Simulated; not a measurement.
# P2S2U2, a composed functional: a self-consistent calculation at fixed positions

Program: an electronic-structure code (development build), plane waves with its own PAW datasets. The cell is a known structure type with other elements put in, at an estimated volume. It was generated, and needn't be a real material.

## Input

Lengths are in Å, energies in eV and positions fractional. Keys for the starting density, mixing and convergence are left out.

```yaml
crystal:
  lattice:
    - [3.838341, 0.0, 0.0]
    - [0.0, 3.838341, 0.0]
    - [0.0, 0.0, 7.951613]
  atoms:
    - { symbol: P, position: [0.0, 0.0, 0.0] }
    - { symbol: P, position: [0.5, 0.5, 0.0] }
    - { symbol: S, position: [0.5, 0.0, 0.6435] }
    - { symbol: S, position: [0.0, 0.5, 0.3565] }
    - { symbol: U, position: [0.5, 0.0, 0.261] }
    - { symbol: U, position: [0.0, 0.5, 0.739] }
kpoints:
  mp_grid: { grid: [5, 5, 3], shift: [0.5, 0.5, 0.0] }
magnetization:
  spin_polarized: false
scf:
  occupations: { method: gaussian, width: 0.0136 }
  lower_state_search: standard
hamiltonian:
  pseudopotentials: { kind: paw }
  xc: { exchange: r2scan, correlation: pbe }
basis:
  ecutwfc: 500
```

## Result

- Free energy: -31530.8895 eV per cell, -5255.1483 eV per atom (its zero depends on the PAW datasets)
- Energy extrapolated to zero smearing: -31530.8889 eV per cell
- Valence electrons: 50
- k-points at the start of the run: 38 (the crystal's symmetry wasn't imposed)
- Spin: not polarised

Electrons near each atom are the smooth valence density's integral over a sphere (radii in Å: P 1.39, S 1.32, U 1.40). The spheres may overlap, only waves up to 11 Å⁻¹ are summed, and the values aren't ionic charges.

| Atom | Electrons |
|---|---|
| P 1 | 4.69 |
| P 2 | 4.69 |
| S 3 | 5.50 |
| S 4 | 5.50 |
| U 5 | 10.88 |
| U 6 | 10.88 |

Long-wave Fourier components of the smooth valence density, as the integral over the cell of the density times exp(-iG·r), in electrons:

| h k l | d, Å | Re | Im |
|---|---|---|---|
| 0 0 1 | 7.952 | 0.44 | 0.00 |
| 0 0 2 | 3.976 | -11.8 | 0.00 |
| 0 1 1 | 3.457 | 0.00 | -8.29 |
| 0 1 -1 | 3.457 | 0.00 | 8.29 |
| 1 0 1 | 3.457 | 0.00 | 8.18 |
| 1 0 -1 | 3.457 | 0.00 | -8.17 |
| 0 1 2 | 2.761 | 0.00 | -3.29 |
| 0 1 -2 | 2.761 | 0.00 | 3.29 |
| 1 0 2 | 2.761 | 0.00 | 3.30 |
| 1 0 -2 | 2.761 | 0.00 | -3.33 |
| 1 1 0 | 2.714 | -10.5 | 0.00 |
| 1 -1 0 | 2.714 | -10.5 | 0.00 |
| 0 0 3 | 2.651 | 7.81 | 0.00 |
| 1 1 1 | 2.569 | 5.29 | 0.00 |

This state isn't known to be the ground state.
